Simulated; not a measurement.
# Os2Ga2Al, HSE06 with spin-orbit coupling: a self-consistent calculation at fixed positions

Program: an electronic-structure code (development build), plane waves with its own PAW datasets. The cell is a known structure type with other elements put in, then strained and with its atoms displaced. It was generated, and needn't be a real material.

## Input

Lengths are in Å, energies in eV and positions fractional. Keys for the starting density, mixing and convergence are left out.

```yaml
crystal:
  lattice:
    - [0.00491, 3.977959, 0.015935]
    - [3.988541, 0.00491, -0.007069]
    - [2.005193, 1.972346, -4.785092]
  atoms:
    - { symbol: Os, position: [0.825119, 0.27198, 0.470617] }
    - { symbol: Os, position: [0.265979, 0.757501, 0.471045] }
    - { symbol: Ga, position: [0.363261, 0.365664, 0.257251] }
    - { symbol: Ga, position: [0.639966, 0.652162, 0.74993] }
    - { symbol: Al, position: [0.043175, 0.026867, 0.966572] }
kpoints:
  mp_grid: { grid: [3, 3, 2], shift: [0, 0, 0] }
magnetization:
  noncollinear: true
  spin_orbit: true
scf:
  occupations: { method: gaussian, width: 0.1116 }
hamiltonian:
  pseudopotentials: { kind: paw_fr }
  xc: hse06
basis:
  ecutwfc: 420
```

## Result

The hybrid ran on the mesh above. Its free energy and density were then corrected to a 5×5×4 mesh, by adding the change that a PBE run showed between the two meshes.

- Free energy: -30887.4260 eV per cell, -6177.4852 eV per atom (its zero depends on the PAW datasets)
- Valence electrons: 61
- k-points at the start of the run: 10
- Spin: spinor wavefunctions, with every site's spin moment under 0.01 μB

Electrons near each atom are the smooth valence density's integral over a sphere (radii in Å: Os 1.40, Ga 1.40, Al 1.40). The spheres may overlap, only waves up to 11 Å⁻¹ are summed, and the values aren't ionic charges.

| Atom | Electrons |
|---|---|
| Os 1 | 15.51 |
| Os 2 | 15.35 |
| Ga 3 | 13.92 |
| Ga 4 | 12.88 |
| Al 5 | 1.69 |

Long-wave Fourier components of the smooth valence density, as its integral over the cell times exp(-iG·r), in electrons:

| h k l | d, Å | Re | Im |
|---|---|---|---|
| 0 0 1 | 4.789 | -24.1 | -4.32 |
| 0 1 1 | 3.687 | -13.6 | 1.36 |
| 1 0 0 | 3.684 | -8.24 | -1.27 |
| 0 1 0 | 3.677 | -12.6 | 0.62 |
| 1 0 1 | 3.663 | -18.2 | 0.86 |
| 1 1 1 | 2.820 | 1.19 | 1.65 |
| 1 -1 0 | 2.813 | 1.28 | 4.08 |
| 1 0 -1 | 2.500 | 10.3 | 1.41 |
| 0 1 2 | 2.497 | 10.1 | -1.26 |
| 0 1 -1 | 2.488 | 13.7 | -0.64 |
| 1 0 2 | 2.480 | 13.7 | -0.34 |
| 1 -1 -1 | 2.434 | 13.0 | -5.12 |
| 1 1 0 | 2.433 | 9.54 | -4.86 |
| 1 1 2 | 2.427 | 16.1 | -0.47 |

A later search on this cell and these settings reached a lower state, so the state above isn't the ground state.
